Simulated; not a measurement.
# FeO, a composed functional: a self-consistent calculation at fixed positions

Program: an electronic-structure code (development build), plane waves with its own PAW datasets. The cell is a known structure type with other elements put in, then strained and with its atoms displaced. It was generated, and needn't be a real material.

## Input

Lengths are in Å, energies in eV and positions fractional. Keys for the starting density, mixing and convergence are left out.

```yaml
crystal:
  lattice:
    - [0.001438, 2.002698, 2.002133]
    - [1.990913, 0.005616, 1.997956]
    - [1.988749, 1.996357, 0.00778]
  atoms:
    - { symbol: Fe, position: [0.924716, 0.117084, 0.915487], spin: 4.0 }
    - { symbol: O, position: [0.515577, 0.50445, 0.475853] }
kpoints:
  mp_grid: { grid: [5, 5, 5], shift: [0, 0, 0] }
magnetization:
  spin_polarized: true
scf:
  occupations: { method: methfessel_paxton, width: 0.0108 }
hamiltonian:
  pseudopotentials: { kind: paw }
  xc:
    exchange: pbe
    correlation: pbe
    exx: { coeff: 0.131, omega: 0.178 }
basis:
  ecutwfc: 420
```

## Result

The hybrid ran on the mesh above. Its free energy and density were then corrected to a 8×8×8 mesh, by adding the change that a PBE run showed between the two meshes.

- Free energy: -5045.2155 eV per cell, -2522.6078 eV per atom (its zero depends on the PAW datasets)
- Valence electrons: 22
- k-points at the start of the run: 63
- Spin: collinear
- Total spin moment of the cell: about 3.7 μB

Electrons near each atom are the smooth valence density's integral over a sphere (radii in Å: Fe 1.40, O 0.95). The spheres may overlap, only waves up to 11 Å⁻¹ are summed, and the values aren't ionic charges. The spin moments are the program's own, from other spheres that don't overlap.

| Atom | Electrons | Spin moment, μB |
|---|---|---|
| Fe 1 | 16.95 | 3.10 |
| O 2 | 5.99 | 0.35 |

Long-wave Fourier components of the smooth valence density, as its integral over the cell times exp(-iG·r), in electrons:

| h k l | d, Å | Re | Im |
|---|---|---|---|
| 1 1 1 | 2.308 | 5.62 | 2.46 |
| 1 0 0 | 2.306 | 4.91 | 4.74 |
| 0 1 0 | 2.300 | 3.45 | -6.32 |
| 0 0 1 | 2.296 | 4.66 | 4.31 |
| 1 0 1 | 1.997 | 7.58 | 7.33 |
| 1 1 0 | 1.996 | 11.2 | -2.58 |
| 0 1 1 | 1.989 | 11.2 | -1.34 |
| 2 1 1 | 1.416 | 5.66 | 3.60 |
| 1 2 1 | 1.410 | 6.44 | -2.44 |
| 1 -1 0 | 1.409 | 3.49 | 4.93 |
| 1 1 2 | 1.409 | 5.38 | 4.19 |
| 1 0 -1 | 1.408 | 6.98 | -0.71 |
| 0 1 -1 | 1.407 | 3.17 | -5.42 |
| 2 2 1 | 1.206 | 3.03 | 0.13 |

This state isn't known to be the ground state.
